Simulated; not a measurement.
# CsBi, r2SCAN: a self-consistent calculation at fixed positions

Program: an electronic-structure code (development build), plane waves with its own PAW datasets. The cell is a known structure type with other elements put in, at an estimated volume. It was generated, and needn't be a real material.

## Input

Lengths are in Å, energies in eV and positions fractional. Keys for the starting density, mixing and convergence are left out.

```yaml
crystal:
  lattice:
    - [0.0, 3.2981, 3.2981]
    - [3.2981, 0.0, 3.2981]
    - [3.2981, 3.2981, 0.0]
  atoms:
    - { symbol: Cs, position: [0.0, 0.0, 0.0] }
    - { symbol: Bi, position: [0.5, 0.5, 0.5] }
kpoints:
  mp_grid: { grid: [5, 5, 5], shift: [0.0, 0.0, 0.0] }
magnetization:
  spin_polarized: false
scf:
  occupations: { method: fermi_dirac }
  lower_state_search: "off"
hamiltonian:
  pseudopotentials: { kind: paw }
  xc: r2scan
basis:
  ecutwfc: 500
```

## Result

- Free energy: -18095.0245 eV per cell, -9047.5122 eV per atom (its zero depends on the PAW datasets)
- Energy extrapolated to zero smearing: -18094.9633 eV per cell
- Valence electrons: 24
- k-points at the start of the run: 10
- Spin: not polarised

Electrons near each atom are the smooth valence density's integral over a sphere (radii in Å: Cs 1.40, Bi 1.40). The spheres may overlap, only waves up to 11 Å⁻¹ are summed, and the values aren't ionic charges.

| Atom | Electrons |
|---|---|
| Cs 1 | 6.78 |
| Bi 2 | 12.95 |

Long-wave Fourier components of the smooth valence density, as its integral over the cell times exp(-iG·r), in electrons:

| h k l | d, Å | Re | Im |
|---|---|---|---|
| 0 0 1 | 3.808 | -5.48 | 0.00 |
| 0 1 0 | 3.808 | -5.48 | 0.00 |
| 1 0 0 | 3.808 | -5.48 | 0.00 |
| 1 1 1 | 3.808 | -5.48 | 0.00 |
| 0 1 1 | 3.298 | 12.3 | 0.00 |
| 1 0 1 | 3.298 | 12.3 | 0.00 |
| 1 1 0 | 3.298 | 12.3 | 0.00 |
| 0 1 -1 | 2.332 | 7.06 | 0.00 |
| 1 0 -1 | 2.332 | 7.06 | 0.00 |
| 1 1 2 | 2.332 | 7.06 | 0.00 |
| 1 2 1 | 2.332 | 7.06 | 0.00 |
| 1 -1 0 | 2.332 | 7.06 | 0.00 |
| 2 1 1 | 2.332 | 7.06 | 0.00 |
| 0 1 2 | 1.989 | -3.70 | 0.00 |

This state isn't known to be the ground state.
